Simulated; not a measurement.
# Ti2Ge2GdDy, PBE +U: a self-consistent calculation at fixed positions

Program: an electronic-structure code (development build), plane waves with its own PAW datasets. The cell is a crystal's, with a point defect. It was generated, and needn't be a real material.

## Input

Lengths are in Å, energies in eV and positions fractional. Keys for the starting density, mixing and convergence are left out.

```yaml
crystal:
  lattice:
    - [4.077952, 0.008577, 0.018728]
    - [0.008577, 4.198991, -0.01674]
    - [0.035556, -0.031781, 7.694295]
  atoms:
    - { symbol: Ti, position: [0.732546, 0.239836, 0.010542] }
    - { symbol: Ti, position: [0.245586, 0.721014, 0.011327] }
    - { symbol: Ge, position: [0.279159, 0.227674, 0.23647] }
    - { symbol: Ge, position: [0.747146, 0.762028, 0.774583] }
    - { symbol: Gd, position: [0.234709, 0.242489, 0.658032] }
    - { symbol: Dy, position: [0.775402, 0.779245, 0.352552] }
kpoints:
  mp_grid: { grid: [5, 4, 3], shift: [0.5, 0.0, 0.0] }
magnetization:
  spin_polarized: true
scf:
  occupations: { method: fermi_dirac }
hamiltonian:
  pseudopotentials: { kind: paw }
  xc: pbe
  hubbard:
    projectors: all-electron-ortho-atomic
    sites:
      - { species: Dy, l: f, u_eff: 2.57 }
      - { species: Gd, l: f, u_eff: 6.07 }
      - { species: Ti, l: d, u_eff: 1.04 }
basis:
  ecutwfc: 420
```

## Result

- Free energy: -33528.1229 eV per cell, -5588.0205 eV per atom (its zero depends on the PAW datasets)
- Energy extrapolated to zero smearing: -33528.0328 eV per cell
- Valence electrons: 90
- k-points at the start of the run: 31
- Spin: collinear
- Total spin moment of the cell: about -11.0 μB

Electrons near each atom are the smooth valence density's integral over a sphere (radii in Å: Ti 1.40, Ge 1.40, Gd 1.40, Dy 1.40). The spheres may overlap, only waves up to 11 Å⁻¹ are summed, and the values aren't ionic charges. The spin moments are the program's own, from other spheres that don't overlap.

| Atom | Electrons | Spin moment, μB |
|---|---|---|
| Ti 1 | 10.87 | 0.67 |
| Ti 2 | 10.83 | 0.76 |
| Ge 3 | 13.19 | 0.00 |
| Ge 4 | 13.12 | 0.02 |
| Gd 5 | 15.70 | -7.23 |
| Dy 6 | 17.75 | -4.96 |

Long-wave Fourier components of the smooth valence density, as its integral over the cell times exp(-iG·r), in electrons:

| h k l | d, Å | Re | Im |
|---|---|---|---|
| 0 0 1 | 7.694 | 5.20 | -2.64 |
| 0 1 0 | 4.199 | 4.83 | 1.83 |
| 1 0 0 | 4.078 | 0.62 | 2.15 |
| 0 0 2 | 3.847 | -13.5 | 1.74 |
| 0 1 -1 | 3.698 | -2.71 | 1.06 |
| 0 1 1 | 3.673 | -2.55 | -3.44 |
| 1 0 1 | 3.617 | -2.83 | -0.17 |
| 1 0 -1 | 3.589 | -2.85 | -2.13 |
| 1 1 0 | 2.932 | -26.9 | 6.38 |
| 1 -1 0 | 2.919 | 26.9 | -0.61 |
| 0 1 -2 | 2.848 | 21.1 | -1.01 |
| 0 1 2 | 2.825 | -28.1 | 2.63 |
| 1 0 2 | 2.811 | -24.2 | 2.07 |
| 1 0 -2 | 2.785 | 24.7 | -0.55 |

This state isn't known to be the ground state. An open f shell has many self-consistent states, and a run often ends in a higher one.
